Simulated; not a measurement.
# Co2LuB2, r2SCAN: a self-consistent calculation at fixed positions

Program: an electronic-structure code (development build), plane waves with its own PAW datasets. The cell is a known structure type with other elements put in, then strained and with its atoms displaced. It was generated, and needn't be a real material.

## Input

Lengths are in Å, energies in eV and positions fractional. Keys for the starting density, mixing and convergence are left out.

```yaml
crystal:
  lattice:
    - [0.000373, 3.506017, -0.007206]
    - [3.484702, 0.000373, 0.004751]
    - [1.736231, 1.762759, -4.638499]
  atoms:
    - { symbol: Co, position: [0.768039, 0.217475, 0.495488] }
    - { symbol: Co, position: [0.25356, 0.780452, 0.502044] }
    - { symbol: Lu, position: [0.990846, 0.983929, 0.001299] }
    - { symbol: B, position: [0.400823, 0.40018, 0.209973] }
    - { symbol: B, position: [0.652296, 0.632533, 0.736505] }
kpoints:
  mp_grid: { grid: [6, 6, 4], shift: [0.0, 0.5, 0.5] }
magnetization:
  spin_polarized: false
scf:
  occupations: { method: fermi_dirac, width: 0.0283 }
  lower_state_search: "off"
hamiltonian:
  pseudopotentials: { kind: paw }
  xc: r2scan
basis:
  ecutwfc: 500
```

## Result

- Free energy: -25321.7759 eV per cell, -5064.3552 eV per atom (its zero depends on the PAW datasets)
- Energy extrapolated to zero smearing: -25321.7719 eV per cell
- Valence electrons: 65
- k-points at the start of the run: 72
- Spin: not polarised

Electrons near each atom are the smooth valence density's integral over a sphere (radii in Å: Co 1.39, Lu 1.40, B 1.15). The spheres may overlap, only waves up to 11 Å⁻¹ are summed, and the values aren't ionic charges.

| Atom | Electrons |
|---|---|
| Co 1 | 17.36 |
| Co 2 | 17.36 |
| Lu 3 | 23.00 |
| B 4 | 2.79 |
| B 5 | 3.01 |

Long-wave Fourier components of the smooth valence density, as its integral over the cell times exp(-iG·r), in electrons:

| h k l | d, Å | Re | Im |
|---|---|---|---|
| 0 0 1 | 4.637 | -8.52 | -0.34 |
| 1 0 1 | 3.284 | 15.0 | 0.95 |
| 1 0 0 | 3.275 | 17.1 | 1.34 |
| 0 1 0 | 3.265 | 20.8 | 2.11 |
| 0 1 1 | 3.259 | 9.97 | 1.45 |
| 1 1 1 | 2.472 | -5.31 | 3.24 |
| 1 -1 0 | 2.471 | -4.78 | 0.85 |
| 1 0 2 | 2.324 | 15.4 | 0.74 |
| 0 0 2 | 2.319 | 34.2 | -0.49 |
| 0 1 -1 | 2.316 | 11.4 | 1.30 |
| 1 0 -1 | 2.314 | 13.9 | 0.70 |
| 0 1 2 | 2.309 | 20.3 | 1.55 |
| 1 -1 1 | 2.185 | 33.8 | -2.01 |
| 1 1 2 | 2.182 | 33.8 | 1.03 |

This state isn't known to be the ground state.
